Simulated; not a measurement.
# NaCrS2, LDA with spin-orbit coupling: a self-consistent calculation at fixed positions

Program: an electronic-structure code (development build), plane waves with its own PAW datasets. The cell matches entry 9012109 of the Crystallography Open Database, at 1.049 times its volume per atom.

## Input

Lengths are in Å, energies in eV and positions fractional. Keys for the starting density, mixing and convergence are left out.

```yaml
crystal:
  lattice:
    - [1.80601068, 1.0427039, 6.60266]
    - [-1.80601068, 1.0427039, 6.60266]
    - [0.0, -2.08539764, 6.60266]
  atoms:
    - { symbol: Na, position: [0.5, 0.5, 0.5] }
    - { symbol: Cr, position: [0.0, 0.0, 0.0], spin: 3, spin_axis: [0.26083, 0.15059, 0.95357] }
    - { symbol: S, position: [0.2662, 0.2662, 0.2662] }
    - { symbol: S, position: [0.7338, 0.7338, 0.7338] }
kpoints:
  mp_grid: { grid: [6, 6, 6], shift: [0.0, 0.0, 0.0] }
magnetization:
  noncollinear: true
  spin_orbit: true
scf:
  occupations: { method: fermi_dirac, width: 0.0484 }
hamiltonian:
  pseudopotentials: { kind: paw_fr }
  xc: lda
basis:
  ecutwfc: 420
```

## Result

- Free energy: -6532.2349 eV per cell, -1633.0587 eV per atom (its zero depends on the PAW datasets)
- Energy extrapolated to zero smearing: -6532.2349 eV per cell
- Valence electrons: 35
- k-points at the start of the run: 112
- Spin: spinor wavefunctions
- Total spin moment of the cell: about (0.8, 0.5, 2.9) μB

Electrons near each atom are the smooth valence density's integral over a sphere (radii in Å: Na 1.40, Cr 1.40, S 1.32). The spheres may overlap, only waves up to 11 Å⁻¹ are summed, and the values aren't ionic charges. The spin moments are the program's own, under a smooth weight round each atom that overlaps its neighbours', so an atom can show some of a neighbour's spin and they needn't add up to the total.

| Atom | Electrons | Spin moment (x, y, z), μB |
|---|---|---|
| Na 1 | 8.30 | 0.00, 0.00, 0.00 |
| Cr 2 | 13.24 | 0.70, 0.40, 2.56 |
| S 3 | 5.34 | 0.00, 0.00, 0.00 |
| S 4 | 5.34 | 0.00, 0.00, 0.00 |

Long-wave Fourier components of the smooth valence density, as its integral over the cell times exp(-iG·r), in electrons:

| h k l | d, Å | Re | Im |
|---|---|---|---|
| 1 1 1 | 6.603 | 7.51 | 0.00 |
| 2 2 2 | 3.301 | 11.7 | 0.00 |
| 0 1 0 | 3.090 | 2.23 | 0.00 |
| 1 0 0 | 3.090 | 2.23 | 0.00 |
| 0 0 1 | 3.090 | 2.23 | 0.00 |
| 1 1 0 | 2.983 | 10.8 | 0.00 |
| 0 1 1 | 2.983 | 10.8 | 0.00 |
| 1 0 1 | 2.983 | 10.8 | 0.00 |
| 1 2 1 | 2.645 | 18.6 | 0.00 |
| 2 1 1 | 2.645 | 18.6 | 0.00 |
| 1 1 2 | 2.645 | 18.6 | 0.00 |
| 2 2 1 | 2.455 | 0.35 | 0.00 |
| 2 1 2 | 2.455 | 0.35 | 0.00 |
| 1 2 2 | 2.455 | 0.35 | 0.00 |

This state isn't known to be the ground state.
